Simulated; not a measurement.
# TbBPd2Pt, PBE: a self-consistent calculation at fixed positions

Program: an electronic-structure code (development build), plane waves with its own PAW datasets. The cell is a crystal's, with a point defect. It was generated, and needn't be a real material.

## Input

Lengths are in Å, energies in eV and positions fractional. Keys for the starting density, mixing and convergence are left out.

```yaml
crystal:
  lattice:
    - [4.098303, -0.05936, 0.014705]
    - [-0.05936, 4.258116, -0.06047]
    - [0.014705, -0.06047, 4.276721]
  atoms:
    - { symbol: Tb, position: [0.989026, 0.004604, 0.988862] }
    - { symbol: B, position: [0.487231, 0.489983, 0.517027] }
    - { symbol: Pd, position: [0.981759, 0.493554, 0.505288] }
    - { symbol: Pt, position: [0.512571, 0.023267, 0.484444] }
    - { symbol: Pd, position: [0.513623, 0.499537, 0.974939] }
kpoints:
  mp_grid: { grid: [5, 4, 4], shift: [0.0, 0.5, 0.5] }
magnetization:
  spin_polarized: false
scf:
  occupations: { method: fermi_dirac }
  lower_state_search: "off"
hamiltonian:
  pseudopotentials: { kind: paw }
  xc: pbe
basis:
  ecutwfc: 420
```

## Result

- Free energy: -36565.8237 eV per cell, -7313.1647 eV per atom (its zero depends on the PAW datasets)
- Energy extrapolated to zero smearing: -36565.3687 eV per cell
- Valence electrons: 76
- k-points at the start of the run: 40
- Spin: not polarised

Electrons near each atom are the smooth valence density's integral over a sphere (radii in Å: Tb 1.40, B 1.15, Pd 1.40, Pt 1.40). The spheres may overlap, only waves up to 11 Å⁻¹ are summed, and the values aren't ionic charges.

| Atom | Electrons |
|---|---|
| Tb 1 | 17.01 |
| B 2 | 3.52 |
| Pd 3 | 17.67 |
| Pt 4 | 17.26 |
| Pd 5 | 17.61 |

Long-wave Fourier components of the smooth valence density, as its integral over the cell times exp(-iG·r), in electrons:

| h k l | d, Å | Re | Im |
|---|---|---|---|
| 0 0 1 | 4.275 | -1.56 | 2.62 |
| 0 1 0 | 4.255 | -2.52 | -3.20 |
| 1 0 0 | 4.097 | -1.38 | 4.73 |
| 0 1 -1 | 3.059 | 2.51 | 4.50 |
| 1 -1 0 | 2.994 | 2.10 | -1.47 |
| 0 1 1 | 2.974 | 2.26 | -0.84 |
| 1 0 1 | 2.968 | 0.46 | -0.02 |
| 1 0 -1 | 2.949 | 0.77 | -0.53 |
| 1 1 0 | 2.911 | 2.46 | 0.34 |
| 1 -1 1 | 2.481 | 36.9 | 4.32 |
| 1 -1 -1 | 2.425 | 35.9 | -1.40 |
| 1 1 -1 | 2.423 | 35.4 | -3.76 |
| 1 1 1 | 2.390 | 35.5 | 1.78 |
| 0 0 2 | 2.138 | 31.7 | 4.39 |

This state isn't known to be the ground state.
